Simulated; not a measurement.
# Cs3Cl9Ir3, PBE: a self-consistent calculation at fixed positions

Program: an electronic-structure code (development build), plane waves with its own PAW datasets. The cell is a known structure type with other elements put in, then strained and with its atoms displaced. It was generated, and needn't be a real material.

## Input

Lengths are in Å, energies in eV and positions fractional. Keys for the starting density, mixing and convergence are left out.

```yaml
crystal:
  lattice:
    - [3.619958, 6.203178, -0.06019]
    - [-3.662053, 6.227481, -0.027211]
    - [-0.027161, -4.206582, 8.972255]
  atoms:
    - { symbol: Cs, position: [0.198831, 0.2274, 0.646784] }
    - { symbol: Cs, position: [0.806745, 0.774186, 0.336222] }
    - { symbol: Cl, position: [0.694522, 0.250602, 0.703851] }
    - { symbol: Cl, position: [0.714425, 0.730637, 0.654149] }
    - { symbol: Cl, position: [0.260381, 0.733914, 0.694966] }
    - { symbol: Cl, position: [0.32543, 0.748209, 0.334668] }
    - { symbol: Cl, position: [0.727023, 0.299796, 0.345327] }
    - { symbol: Cl, position: [0.277421, 0.315325, 0.33022] }
    - { symbol: Cs, position: [0.010956, 0.006685, 0.004278] }
    - { symbol: Ir, position: [0.377137, 0.38261, 0.127948] }
    - { symbol: Ir, position: [0.632378, 0.625706, 0.851045] }
    - { symbol: Ir, position: [0.523251, 0.511478, 0.486366] }
    - { symbol: Cl, position: [0.490249, 0.514598, 0.011745] }
    - { symbol: Cl, position: [0.011348, 0.474313, 0.981777] }
    - { symbol: Cl, position: [0.498304, 0.992622, 0.971076] }
kpoints:
  mp_grid: { grid: [3, 3, 2], shift: [0.5, 0.0, 0.5] }
magnetization:
  spin_polarized: false
scf:
  occupations: { method: fermi_dirac }
  lower_state_search: "off"
hamiltonian:
  pseudopotentials: { kind: paw }
  xc: pbe
basis:
  ecutwfc: 420
```

## Result

- Free energy: -62543.3281 eV per cell, -4169.5552 eV per atom (its zero depends on the PAW datasets)
- Energy extrapolated to zero smearing: -62543.1975 eV per cell
- Valence electrons: 141
- k-points at the start of the run: 9
- Spin: not polarised

Electrons near each atom are the smooth valence density's integral over a sphere (radii in Å: Cs 1.40, Cl 1.28, Ir 1.40). The spheres may overlap, only waves up to 11 Å⁻¹ are summed, and the values aren't ionic charges.

| Atom | Electrons |
|---|---|
| Cs 1 | 6.69 |
| Cs 2 | 6.69 |
| Cl 3 | 6.21 |
| Cl 4 | 6.25 |
| Cl 5 | 6.22 |
| Cl 6 | 6.33 |
| Cl 7 | 6.57 |
| Cl 8 | 6.22 |
| Cs 9 | 6.69 |
| Ir 10 | 15.88 |
| Ir 11 | 15.87 |
| Ir 12 | 16.19 |
| Cl 13 | 6.33 |
| Cl 14 | 6.35 |
| Cl 15 | 6.32 |

Long-wave Fourier components of the smooth valence density, as its integral over the cell times exp(-iG·r), in electrons:

| h k l | d, Å | Re | Im |
|---|---|---|---|
| 0 0 1 | 8.942 | 5.32 | 1.91 |
| 0 1 0 | 6.136 | -38.9 | 1.86 |
| 1 0 0 | 6.080 | -38.3 | 1.51 |
| 1 1 -1 | 6.073 | -37.4 | 7.04 |
| 1 0 -1 | 5.709 | 18.0 | -5.06 |
| 0 1 -1 | 5.702 | 16.6 | -6.07 |
| 1 1 0 | 5.609 | 15.2 | -4.72 |
| 0 1 1 | 4.594 | -10.4 | 1.24 |
| 1 1 -2 | 4.591 | -13.0 | -3.39 |
| 1 0 1 | 4.544 | -11.6 | -2.79 |
| 0 0 2 | 4.471 | 7.64 | 5.85 |
| 1 0 -2 | 4.106 | 12.4 | 1.12 |
| 0 1 -2 | 4.084 | 9.19 | 0.02 |
| 1 1 1 | 4.033 | 11.4 | 0.58 |

This state isn't known to be the ground state.
